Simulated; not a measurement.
# La2Re2K2F6, a composed functional: a self-consistent calculation at fixed positions

Program: an electronic-structure code (development build), plane waves with its own PAW datasets. The cell is a known structure type with other elements put in, at an estimated volume. It was generated, and needn't be a real material.

## Input

Lengths are in Å, energies in eV and positions fractional. Keys for the starting density, mixing and convergence are left out.

```yaml
crystal:
  lattice:
    - [0.0, 4.106118, 0.0]
    - [6.917325, -2.053059, 0.0]
    - [2.068426, 0.0, -7.386374]
  atoms:
    - { symbol: La, position: [0.65026, 0.30052, 0.91728] }
    - { symbol: La, position: [0.34974, 0.69948, 0.08272] }
    - { symbol: Re, position: [0.00608, 0.01216, 0.22541] }
    - { symbol: Re, position: [0.99392, 0.98784, 0.77459] }
    - { symbol: K, position: [0.35744, 0.71488, 0.5652] }
    - { symbol: K, position: [0.64256, 0.28512, 0.4348] }
    - { symbol: F, position: [0.8345, 0.669, 0.8642] }
    - { symbol: F, position: [0.1655, 0.331, 0.1358] }
    - { symbol: F, position: [0.4941, 0.9882, 0.797] }
    - { symbol: F, position: [0.5059, 0.0118, 0.203] }
    - { symbol: F, position: [0.151, 0.302, 0.7138] }
    - { symbol: F, position: [0.849, 0.698, 0.2862] }
kpoints:
  mp_grid: { grid: [5, 3, 3], shift: [0.0, 0.5, 0.0] }
magnetization:
  spin_polarized: false
scf:
  occupations: { method: gaussian, width: 0.2018 }
  lower_state_search: "off"
hamiltonian:
  pseudopotentials: { kind: paw }
  xc: { exchange: r2scan, correlation: pbe }
basis:
  ecutwfc: 500
```

## Result

- Free energy: -42229.7055 eV per cell, -3519.1421 eV per atom (its zero depends on the PAW datasets)
- Energy extrapolated to zero smearing: -42229.6417 eV per cell
- Valence electrons: 112
- k-points at the start of the run: 23
- Spin: not polarised

Electrons near each atom are the smooth valence density's integral over a sphere (radii in Å: La 1.40, Re 1.40, K 1.40, F 0.96). The spheres may overlap, only waves up to 11 Å⁻¹ are summed, and the values aren't ionic charges.

| Atom | Electrons |
|---|---|
| La 1 | 8.25 |
| La 2 | 8.25 |
| Re 3 | 13.75 |
| Re 4 | 13.75 |
| K 5 | 7.88 |
| K 6 | 7.88 |
| F 7 | 6.78 |
| F 8 | 6.78 |
| F 9 | 6.85 |
| F 10 | 6.85 |
| F 11 | 6.78 |
| F 12 | 6.78 |

Long-wave Fourier components of the smooth valence density, as its integral over the cell times exp(-iG·r), in electrons:

| h k l | d, Å | Re | Im |
|---|---|---|---|
| 0 0 1 | 7.386 | 15.0 | 0.00 |
| 0 1 0 | 6.661 | 20.5 | 0.00 |
| 0 1 1 | 5.783 | 5.41 | 0.00 |
| 0 1 -1 | 4.393 | 1.16 | 0.00 |
| 1 0 0 | 3.924 | 8.02 | 0.00 |
| 1 -1 0 | 3.924 | 8.02 | 0.00 |
| 0 0 2 | 3.693 | -26.9 | 0.00 |
| 0 1 2 | 3.678 | -26.3 | 0.00 |
| 1 0 1 | 3.585 | 4.18 | 0.00 |
| 1 -1 -1 | 3.585 | 4.18 | 0.00 |
| 0 2 1 | 3.399 | 1.84 | 0.00 |
| 1 0 -1 | 3.357 | 2.28 | 0.00 |
| 1 -1 1 | 3.357 | 2.28 | 0.00 |
| 0 2 0 | 3.330 | -3.04 | 0.00 |

This state isn't known to be the ground state.
